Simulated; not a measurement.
# As5, r2SCAN: a self-consistent calculation at fixed positions

Program: an electronic-structure code (development build), plane waves with its own PAW datasets. The cell is a known structure type with other elements put in, then strained and with its atoms displaced. It was generated, and needn't be a real material.

## Input

Lengths are in Å, energies in eV and positions fractional. Keys for the starting density, mixing and convergence are left out.

```yaml
crystal:
  lattice:
    - [-0.062139, -0.080476, 4.248734]
    - [3.350149, -3.423756, 2.139153]
    - [3.354176, 3.365644, -2.239366]
  atoms:
    - { symbol: As, position: [0.439003, 0.792082, 0.603445] }
    - { symbol: As, position: [0.24496, 0.366679, 0.835172] }
    - { symbol: As, position: [0.60341, 0.193611, 0.388894] }
    - { symbol: As, position: [0.788119, 0.560217, 0.184047] }
    - { symbol: As, position: [0.997295, 0.020449, 0.021284] }
kpoints:
  mp_grid: { grid: [5, 4, 4], shift: [0.5, 0.5, 0.5] }
magnetization:
  spin_polarized: false
scf:
  occupations: { method: gaussian, width: 0.1306 }
  lower_state_search: "off"
hamiltonian:
  pseudopotentials: { kind: paw }
  xc: r2scan
basis:
  ecutwfc: 500
```

## Result

- Free energy: -24319.1578 eV per cell, -4863.8316 eV per atom (its zero depends on the PAW datasets)
- Energy extrapolated to zero smearing: -24319.1444 eV per cell
- Valence electrons: 75
- k-points at the start of the run: 40
- Spin: not polarised

Electrons near each atom are the smooth valence density's integral over a sphere (radii in Å: As 1.40). The spheres may overlap, only waves up to 11 Å⁻¹ are summed, and the values aren't ionic charges.

| Atom | Electrons |
|---|---|
| As 1 | 13.75 |
| As 2 | 13.89 |
| As 3 | 13.85 |
| As 4 | 13.87 |
| As 5 | 13.88 |

Long-wave Fourier components of the smooth valence density, as its integral over the cell times exp(-iG·r), in electrons:

| h k l | d, Å | Re | Im |
|---|---|---|---|
| 0 1 0 | 4.783 | 0.02 | -5.92 |
| 0 0 1 | 4.697 | 4.24 | -2.80 |
| 1 1 -1 | 3.651 | 1.63 | 3.61 |
| 1 0 -1 | 3.636 | 0.94 | 1.18 |
| 1 1 0 | 3.538 | 0.66 | -3.48 |
| 1 0 0 | 3.525 | -5.00 | 2.42 |
| 0 1 -1 | 3.352 | 0.22 | -5.21 |
| 0 1 1 | 3.351 | -4.64 | -3.53 |
| 1 1 -2 | 2.494 | 42.7 | 3.20 |
| 1 0 -2 | 2.489 | -2.10 | 1.29 |
| 1 2 -1 | 2.486 | -1.91 | 1.86 |
| 1 -1 -1 | 2.472 | 41.9 | -5.76 |
| 1 2 0 | 2.449 | 41.1 | 3.05 |
| 1 -1 0 | 2.437 | 3.50 | 0.89 |

This state isn't known to be the ground state.
